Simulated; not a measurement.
# In2Tl4, a composed functional: a self-consistent calculation at fixed positions

Program: an electronic-structure code (development build), plane waves with its own PAW datasets. The cell is a known structure type with other elements put in, then strained and with its atoms displaced. It was generated, and needn't be a real material.

## Input

Lengths are in Å, energies in eV and positions fractional. Keys for the starting density, mixing and convergence are left out.

```yaml
crystal:
  lattice:
    - [4.080507, 0.050891, 0.038468]
    - [-1.99618, 3.329266, 0.044877]
    - [0.124022, 0.238674, 12.693409]
  atoms:
    - { symbol: In, position: [0.27348, 0.606801, 0.005338] }
    - { symbol: In, position: [0.746946, 0.392314, 0.484817] }
    - { symbol: Tl, position: [0.347125, 0.662491, 0.38956] }
    - { symbol: Tl, position: [0.579945, 0.185277, 0.883489] }
    - { symbol: Tl, position: [0.010335, 0.981954, 0.633478] }
    - { symbol: Tl, position: [0.990036, 0.930512, 0.127579] }
kpoints:
  mp_grid: { grid: [3, 3, 1], shift: [0, 0, 0] }
magnetization:
  spin_polarized: false
scf:
  occupations: { method: fermi_dirac }
hamiltonian:
  pseudopotentials: { kind: paw }
  xc: { preset: r2scan0, exx: 0.354 }
basis:
  ecutwfc: 500
```

## Result

The hybrid ran on the mesh above. Its free energy and density were then corrected to a 5×5×2 mesh, by adding the change that an r2SCAN run showed between the two meshes.

- Free energy: -57038.2421 eV per cell, -9506.3737 eV per atom (its zero depends on the PAW datasets)
- Valence electrons: 78
- k-points at the start of the run: 5
- Spin: not polarised

Electrons near each atom are the smooth valence density's integral over a sphere (radii in Å: In 1.40, Tl 1.40). The spheres may overlap, only waves up to 11 Å⁻¹ are summed, and the values aren't ionic charges.

| Atom | Electrons |
|---|---|
| In 1 | 11.80 |
| In 2 | 11.81 |
| Tl 3 | 11.53 |
| Tl 4 | 11.43 |
| Tl 5 | 11.29 |
| Tl 6 | 11.40 |

Long-wave Fourier components of the smooth valence density, as its integral over the cell times exp(-iG·r), in electrons:

| h k l | d, Å | Re | Im |
|---|---|---|---|
| 0 0 1 | 12.685 | 0.08 | -0.94 |
| 0 0 2 | 6.343 | 23.9 | 1.21 |
| 0 0 3 | 4.228 | 0.06 | -5.04 |
| 1 0 0 | 3.524 | 3.03 | -2.62 |
| 1 -1 0 | 3.446 | -3.62 | -1.28 |
| 1 0 1 | 3.427 | -7.93 | -9.75 |
| 1 0 -1 | 3.365 | 2.78 | -6.65 |
| 0 1 0 | 3.352 | 0.73 | 3.58 |
| 1 -1 -1 | 3.329 | -7.58 | 4.61 |
| 1 -1 1 | 3.323 | 4.87 | 2.70 |
| 0 1 1 | 3.271 | 15.0 | 7.66 |
| 0 1 -1 | 3.211 | -4.99 | -4.23 |
| 0 0 4 | 3.171 | -13.2 | 8.09 |
| 1 0 2 | 3.128 | -3.40 | -25.4 |

This state isn't known to be the ground state.
